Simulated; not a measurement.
# Sb2Te4Ni4, PBE: a self-consistent calculation at fixed positions

Program: an electronic-structure code (development build), plane waves with its own PAW datasets. The cell matches entry 1533053 of the Crystallography Open Database, at 1.003 times its volume per atom.

## Input

Lengths are in Å, energies in eV and positions fractional. Keys for the starting density, mixing and convergence are left out.

```yaml
crystal:
  lattice:
    - [3.906756, 0.0, 0.0]
    - [-1.953378, 3.383352, 0.0]
    - [0.0, 0.0, 15.649043]
  atoms:
    - { symbol: Sb, position: [0.3333, 0.6667, 0.25] }
    - { symbol: Sb, position: [0.6666, 0.3333, 0.75] }
    - { symbol: Te, position: [0.3333, 0.6667, 0.58729] }
    - { symbol: Te, position: [0.6666, 0.3333, 0.08729] }
    - { symbol: Te, position: [0.3333, 0.6667, 0.91271] }
    - { symbol: Te, position: [0.6667, 0.3334, 0.41271] }
    - { symbol: Ni, position: [0.0, 0.0, 0.1658] }
    - { symbol: Ni, position: [0.0, 0.0, 0.6658] }
    - { symbol: Ni, position: [0.0, 0.0, 0.3342] }
    - { symbol: Ni, position: [0.0, 0.0, 0.8342] }
kpoints:
  mp_grid: { grid: [5, 5, 2], shift: [0.0, 0.0, 0.0] }
magnetization:
  spin_polarized: false
scf:
  occupations: { method: fermi_dirac }
  lower_state_search: "off"
hamiltonian:
  pseudopotentials: { kind: paw }
  xc: pbe
basis:
  ecutwfc: 420
```

## Result

- Free energy: -64250.3188 eV per cell, -6425.0319 eV per atom (its zero depends on the PAW datasets)
- Energy extrapolated to zero smearing: -64250.2278 eV per cell
- Valence electrons: 166
- k-points at the start of the run: 26
- Spin: not polarised

Electrons near each atom are the smooth valence density's integral over a sphere (radii in Å: Sb 1.40, Te 1.40, Ni 1.38). The spheres may overlap, only waves up to 11 Å⁻¹ are summed, and the values aren't ionic charges.

| Atom | Electrons |
|---|---|
| Sb 1 | 13.23 |
| Sb 2 | 13.23 |
| Te 3 | 14.12 |
| Te 4 | 14.12 |
| Te 5 | 14.12 |
| Te 6 | 14.12 |
| Ni 7 | 17.90 |
| Ni 8 | 17.90 |
| Ni 9 | 17.90 |
| Ni 10 | 17.90 |

Long-wave Fourier components of the smooth valence density, as its integral over the cell times exp(-iG·r), in electrons:

| h k l | d, Å | Re | Im |
|---|---|---|---|
| 0 0 2 | 7.824 | -34.3 | 0.00 |
| 0 0 4 | 3.912 | -36.6 | 0.00 |
| 0 1 0 | 3.383 | 27.2 | 0.00 |
| 1 0 0 | 3.383 | 27.2 | -0.01 |
| 1 -1 0 | 3.383 | 27.2 | -0.01 |
| 0 1 1 | 3.307 | -1.79 | 0.00 |
| 0 1 -1 | 3.307 | 1.80 | -0.01 |
| 1 0 1 | 3.307 | 1.80 | -0.01 |
| 1 0 -1 | 3.307 | -1.80 | 0.00 |
| 1 -1 1 | 3.307 | -1.80 | 0.00 |
| 1 -1 -1 | 3.307 | 1.80 | 0.00 |
| 0 1 2 | 3.106 | -26.9 | 0.00 |
| 0 1 -2 | 3.106 | -26.9 | 0.01 |
| 1 0 2 | 3.106 | -26.9 | 0.01 |

This state isn't known to be the ground state.
